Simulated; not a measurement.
# Cu4Sc4O8, PBE: a self-consistent calculation at fixed positions

Program: an electronic-structure code (development build), plane waves with its own PAW datasets. The cell matches entry 4000164 of the Crystallography Open Database, at 1.026 times its volume per atom.

## Input

Lengths are in Å, energies in eV and positions fractional. Keys for the starting density, mixing and convergence are left out.

```yaml
crystal:
  lattice:
    - [3.2554252, 0.0, 11.51174834]
    - [-1.6277126, 2.81928396, 0.0]
    - [3.2554252, 0.0, -11.51174834]
  atoms:
    - { symbol: Cu, position: [0.29165, 0.6667, 0.04165] }
    - { symbol: Cu, position: [0.79165, 0.6667, 0.54165] }
    - { symbol: Cu, position: [0.2083, 0.3333, 0.4583] }
    - { symbol: Cu, position: [0.7083, 0.3333, 0.9583] }
    - { symbol: Sc, position: [0.0, 0.0, 0.0] }
    - { symbol: Sc, position: [0.5, 0.0, 0.5] }
    - { symbol: Sc, position: [0.25, 0.0, 0.75] }
    - { symbol: Sc, position: [0.75, 0.0, 0.25] }
    - { symbol: O, position: [0.211495, 0.6667, 0.121805] }
    - { symbol: O, position: [0.711495, 0.6667, 0.621805] }
    - { symbol: O, position: [0.128145, 0.3333, 0.538455] }
    - { symbol: O, position: [0.628145, 0.3333, 0.038455] }
    - { symbol: O, position: [0.371805, 0.6667, 0.961495] }
    - { symbol: O, position: [0.871805, 0.6667, 0.461495] }
    - { symbol: O, position: [0.288505, 0.3334, 0.378195] }
    - { symbol: O, position: [0.788505, 0.3334, 0.878195] }
kpoints:
  mp_grid: { grid: [4, 6, 4], shift: [0.5, 0.0, 0.5] }
magnetization:
  spin_polarized: false
scf:
  occupations: { method: fermi_dirac }
hamiltonian:
  pseudopotentials: { kind: paw }
  xc: pbe
basis:
  ecutwfc: 420
```

## Result

- Free energy: -39601.5204 eV per cell, -2475.0950 eV per atom (its zero depends on the PAW datasets)
- Energy extrapolated to zero smearing: -39601.5204 eV per cell
- Valence electrons: 168
- k-points at the start of the run: 48
- Spin: not polarised

Electrons near each atom are the smooth valence density's integral over a sphere (radii in Å: Cu 1.40, Sc 1.40, O 0.95). The spheres may overlap, only waves up to 11 Å⁻¹ are summed, and the values aren't ionic charges.

| Atom | Electrons |
|---|---|
| Cu 1 | 18.94 |
| Cu 2 | 18.94 |
| Cu 3 | 18.94 |
| Cu 4 | 18.94 |
| Sc 5 | 9.87 |
| Sc 6 | 9.87 |
| Sc 7 | 9.87 |
| Sc 8 | 9.87 |
| O 9 | 5.75 |
| O 10 | 5.75 |
| O 11 | 5.75 |
| O 12 | 5.75 |
| O 13 | 5.75 |
| O 14 | 5.75 |
| O 15 | 5.75 |
| O 16 | 5.75 |

Long-wave Fourier components of the smooth valence density, as its integral over the cell times exp(-iG·r), in electrons:

| h k l | d, Å | Re | Im |
|---|---|---|---|
| 2 0 -2 | 5.756 | -14.3 | 0.00 |
| 4 0 -4 | 2.878 | 59.6 | 0.00 |
| 0 1 0 | 2.819 | -21.7 | 0.00 |
| 1 0 1 | 2.819 | -21.8 | -0.01 |
| 1 -1 1 | 2.819 | -21.8 | -0.01 |
| 1 1 -1 | 2.738 | 63.8 | 0.00 |
| 1 -1 -1 | 2.738 | -63.8 | 0.00 |
| 0 0 2 | 2.738 | 63.8 | 0.02 |
| 0 1 -2 | 2.738 | -63.7 | 0.02 |
| 2 0 0 | 2.738 | -63.7 | -0.02 |
| 2 -1 0 | 2.738 | 63.7 | 0.02 |
| 2 1 -2 | 2.532 | 41.4 | 0.00 |
| 2 -1 -2 | 2.532 | 41.4 | -0.01 |
| 1 0 -3 | 2.532 | 41.4 | 0.00 |

This state isn't known to be the ground state.
